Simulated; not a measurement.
# Al4Hg2Se7, r2SCAN: a self-consistent calculation at fixed positions

Program: an electronic-structure code (development build), plane waves with its own PAW datasets. The cell is a crystal's, with a point defect. It was generated, and needn't be a real material.

## Input

Lengths are in Å, energies in eV and positions fractional. Keys for the starting density, mixing and convergence are left out.

```yaml
crystal:
  lattice:
    - [-2.68472, 2.63685, 5.483118]
    - [5.603794, -0.036739, 0.144078]
    - [2.611242, 8.163166, -5.656427]
  atoms:
    - { symbol: Al, position: [0.145392, 0.282136, 0.597556] }
    - { symbol: Al, position: [0.620118, 0.253994, 0.133301] }
    - { symbol: Hg, position: [0.978347, 0.012676, 0.983598] }
    - { symbol: Hg, position: [0.535893, 0.972128, 0.509088] }
    - { symbol: Se, position: [0.319831, 0.382299, 0.052199] }
    - { symbol: Se, position: [0.838292, 0.406697, 0.555842] }
    - { symbol: Se, position: [0.161993, 0.158082, 0.435658] }
    - { symbol: Se, position: [0.665841, 0.126141, 0.955278] }
    - { symbol: Se, position: [0.059256, 0.826418, 0.798614] }
    - { symbol: Se, position: [0.545933, 0.824747, 0.277247] }
    - { symbol: Se, position: [0.402062, 0.582992, 0.715175] }
    - { symbol: Al, position: [0.275425, 0.518552, 0.256865] }
    - { symbol: Al, position: [0.753874, 0.561723, 0.723496] }
kpoints:
  mp_grid: { grid: [3, 4, 2], shift: [0.0, 0.0, 0.5] }
magnetization:
  spin_polarized: false
scf:
  occupations: { method: fermi_dirac }
  lower_state_search: "off"
hamiltonian:
  pseudopotentials: { kind: paw }
  xc: r2scan
basis:
  ecutwfc: 500
```

## Result

- Free energy: -68166.5316 eV per cell, -5243.5794 eV per atom (its zero depends on the PAW datasets)
- Energy extrapolated to zero smearing: -68166.5046 eV per cell
- Valence electrons: 164
- k-points at the start of the run: 12
- Spin: not polarised

Electrons near each atom are the smooth valence density's integral over a sphere (radii in Å: Al 1.40, Hg 1.40, Se 1.40). The spheres may overlap, only waves up to 11 Å⁻¹ are summed, and the values aren't ionic charges.

| Atom | Electrons |
|---|---|
| Al 1 | 2.85 |
| Al 2 | 2.26 |
| Hg 3 | 18.74 |
| Hg 4 | 18.57 |
| Se 5 | 15.21 |
| Se 6 | 15.24 |
| Se 7 | 15.36 |
| Se 8 | 15.30 |
| Se 9 | 15.23 |
| Se 10 | 15.37 |
| Se 11 | 15.22 |
| Al 12 | 2.61 |
| Al 13 | 2.46 |

Long-wave Fourier components of the smooth valence density, as its integral over the cell times exp(-iG·r), in electrons:

| h k l | d, Å | Re | Im |
|---|---|---|---|
| 0 0 1 | 9.839 | -1.44 | 15.6 |
| 1 0 0 | 6.050 | -10.5 | -3.87 |
| 1 0 -1 | 5.591 | 15.9 | -17.7 |
| 0 1 0 | 5.109 | 25.8 | -7.62 |
| 0 0 2 | 4.920 | 35.8 | 4.87 |
| 1 -1 -1 | 4.910 | 10.1 | 5.73 |
| 0 1 1 | 4.859 | -1.49 | -14.2 |
| 1 -1 0 | 4.816 | 6.73 | 24.7 |
| 1 0 1 | 4.805 | 12.2 | 15.0 |
| 0 1 -1 | 4.266 | 15.6 | 5.28 |
| 1 0 -2 | 4.177 | 11.2 | 0.59 |
| 1 -1 -2 | 4.065 | -10.0 | -5.55 |
| 1 -1 1 | 3.910 | 40.6 | -4.73 |
| 0 1 2 | 3.862 | 21.2 | -17.8 |

This state isn't known to be the ground state.
